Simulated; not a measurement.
# Si4Ir4Ca3, r2SCAN +U: a self-consistent calculation at fixed positions

Program: an electronic-structure code (development build), plane waves with its own PAW datasets. The cell matches entry 1532208 of the Crystallography Open Database, at 1.042 times its volume per atom.

## Input

Lengths are in Å, energies in eV and positions fractional. Keys for the starting density, mixing and convergence are left out.

```yaml
crystal:
  lattice:
    - [-3.759634, 3.759634, 3.759634]
    - [3.759634, -3.759634, 3.759634]
    - [3.759634, 3.759634, -3.759634]
  atoms:
    - { symbol: Si, position: [0.6312, 0.6312, 0.6312] }
    - { symbol: Si, position: [0.3688, 0.0, 0.0] }
    - { symbol: Si, position: [0.0, 0.0, 0.3688] }
    - { symbol: Si, position: [0.0, 0.3688, 0.0] }
    - { symbol: Ir, position: [0.27562, 0.27562, 0.27562] }
    - { symbol: Ir, position: [0.72438, 0.0, 0.0] }
    - { symbol: Ir, position: [0.0, 0.0, 0.72438] }
    - { symbol: Ir, position: [0.0, 0.72438, 0.0] }
    - { symbol: Ca, position: [0.0, 0.5, 0.5] }
    - { symbol: Ca, position: [0.5, 0.0, 0.5] }
    - { symbol: Ca, position: [0.5, 0.5, 0.0] }
kpoints:
  mp_grid: { grid: [4, 4, 4], shift: [0.5, 0.5, 0.5] }
magnetization:
  spin_polarized: false
scf:
  occupations: { method: fermi_dirac }
  lower_state_search: "off"
hamiltonian:
  pseudopotentials: { kind: paw }
  xc: r2scan
  hubbard:
    projectors: all-electron-ortho-atomic
    sites: [{ species: Ir, l: d, u_eff: 2.86 }]
basis:
  ecutwfc: 500
```

## Result

- Free energy: -55818.7490 eV per cell, -5074.4317 eV per atom (its zero depends on the PAW datasets)
- Energy extrapolated to zero smearing: -55818.6837 eV per cell
- Valence electrons: 114
- k-points at the start of the run: 6
- Spin: not polarised

Electrons near each atom are the smooth valence density's integral over a sphere (radii in Å: Si 1.40, Ir 1.40, Ca 1.40). The spheres may overlap, only waves up to 11 Å⁻¹ are summed, and the values aren't ionic charges.

| Atom | Electrons |
|---|---|
| Si 1 | 3.71 |
| Si 2 | 3.71 |
| Si 3 | 3.71 |
| Si 4 | 3.71 |
| Ir 5 | 16.29 |
| Ir 6 | 16.29 |
| Ir 7 | 16.29 |
| Ir 8 | 16.29 |
| Ca 9 | 8.44 |
| Ca 10 | 8.44 |
| Ca 11 | 8.44 |

Eigenvalues of the Hubbard occupation matrices (for one spin):

- Ir 5 5d: 0.82 0.83 0.83 0.85 0.85
- Ir 6 5d: 0.82 0.83 0.83 0.85 0.85
- Ir 7 5d: 0.82 0.83 0.83 0.85 0.85
- Ir 8 5d: 0.82 0.83 0.83 0.85 0.85

Long-wave Fourier components of the smooth valence density, as its integral over the cell times exp(-iG·r), in electrons:

| h k l | d, Å | Re | Im |
|---|---|---|---|
| 0 0 1 | 5.317 | 17.8 | 0.00 |
| 0 1 0 | 5.317 | 17.8 | 0.00 |
| 0 1 -1 | 5.317 | 17.8 | 0.00 |
| 1 0 0 | 5.317 | 17.8 | 0.00 |
| 1 0 -1 | 5.317 | 17.8 | 0.00 |
| 1 -1 0 | 5.317 | 17.8 | 0.00 |
| 1 1 -1 | 3.760 | 6.96 | 0.00 |
| 1 -1 1 | 3.760 | 6.96 | 0.00 |
| 1 -1 -1 | 3.760 | 6.96 | 0.00 |
| 0 1 1 | 3.070 | -9.12 | 20.9 |
| 0 1 -2 | 3.070 | -9.12 | 20.9 |
| 0 2 -1 | 3.070 | -9.12 | -20.9 |
| 1 0 1 | 3.070 | -9.12 | 20.9 |
| 1 0 -2 | 3.070 | -9.12 | 20.9 |

This state isn't known to be the ground state.
